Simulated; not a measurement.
# Te3Na6, a composed functional: a self-consistent calculation at fixed positions

Program: an electronic-structure code (development build), plane waves with its own PAW datasets. The cell is a slab in vacuum. It was generated, and needn't be a real material.

## Input

Lengths are in Å, energies in eV and positions fractional. Keys for the starting density, mixing and convergence are left out.

```yaml
crystal:
  lattice:
    - [4.949056, 0.0, 0.0]
    - [2.339605, -4.538958, 0.0]
    - [0.0, 0.0, 27.19884971]
  atoms:
    - { symbol: Te, position: [0.146461, 0.206909, 0.3561692] }
    - { symbol: Te, position: [0.452242, 0.616893, 0.50836819] }
    - { symbol: Te, position: [0.840877, 0.86568, 0.64454598] }
    - { symbol: Na, position: [0.485678, 0.513864, 0.40089014] }
    - { symbol: Na, position: [0.81355, 0.86472, 0.53724118] }
    - { symbol: Na, position: [0.100371, 0.254731, 0.68748678] }
    - { symbol: Na, position: [0.833707, 0.868858, 0.31251322] }
    - { symbol: Na, position: [0.144731, 0.221751, 0.47040815] }
    - { symbol: Na, position: [0.382203, 0.591838, 0.6162921] }
kpoints:
  mp_grid: { grid: [4, 4, 1], shift: [0.5, 0.0, 0.0] }
magnetization:
  spin_polarized: false
scf:
  occupations: { method: fermi_dirac, width: 0.1132 }
  lower_state_search: "off"
hamiltonian:
  pseudopotentials: { kind: paw }
  xc: { exchange: { slater: 0.79, b88: 0.21 }, correlation: lyp }
efield:
  axis: 3
  dipole_correction: true
  amplitude: -0.072
basis:
  ecutwfc: 420
```

## Result

- Free energy: -29223.0515 eV per cell, -3247.0057 eV per atom (its zero depends on the PAW datasets)
- Energy extrapolated to zero smearing: -29223.0514 eV per cell
- Valence electrons: 102
- k-points at the start of the run: 8
- Spin: not polarised

Electrons near each atom are the smooth valence density's integral over a sphere (radii in Å: Te 1.40, Na 1.40). The spheres may overlap, only waves up to 11 Å⁻¹ are summed, and the values aren't ionic charges.

| Atom | Electrons |
|---|---|
| Te 1 | 14.15 |
| Te 2 | 14.24 |
| Te 3 | 14.22 |
| Na 4 | 8.29 |
| Na 5 | 8.40 |
| Na 6 | 8.23 |
| Na 7 | 8.20 |
| Na 8 | 8.30 |
| Na 9 | 8.46 |

Long-wave Fourier components of the smooth valence density, as its integral over the cell times exp(-iG·r), in electrons:

| h k l | d, Å | Re | Im |
|---|---|---|---|
| 0 0 1 | 27.199 | -73.8 | 2.06 |
| 0 0 2 | 13.599 | 15.5 | -2.77 |
| 0 0 3 | 9.066 | 22.2 | 1.94 |
| 0 0 4 | 6.800 | -15.3 | -0.64 |
| 0 0 5 | 5.440 | -15.8 | 0.35 |
| 0 1 0 | 4.539 | -0.29 | 6.79 |
| 0 0 6 | 4.533 | 35.3 | -1.89 |
| 0 1 1 | 4.477 | -5.48 | -8.11 |
| 0 1 -1 | 4.477 | 15.3 | -7.36 |
| 1 0 0 | 4.399 | 6.69 | -5.80 |
| 1 0 1 | 4.343 | -3.29 | 7.34 |
| 1 0 -1 | 4.343 | 7.45 | 4.55 |
| 0 1 2 | 4.306 | 8.07 | 6.31 |
| 0 1 -2 | 4.306 | -33.3 | 11.5 |

This state isn't known to be the ground state.
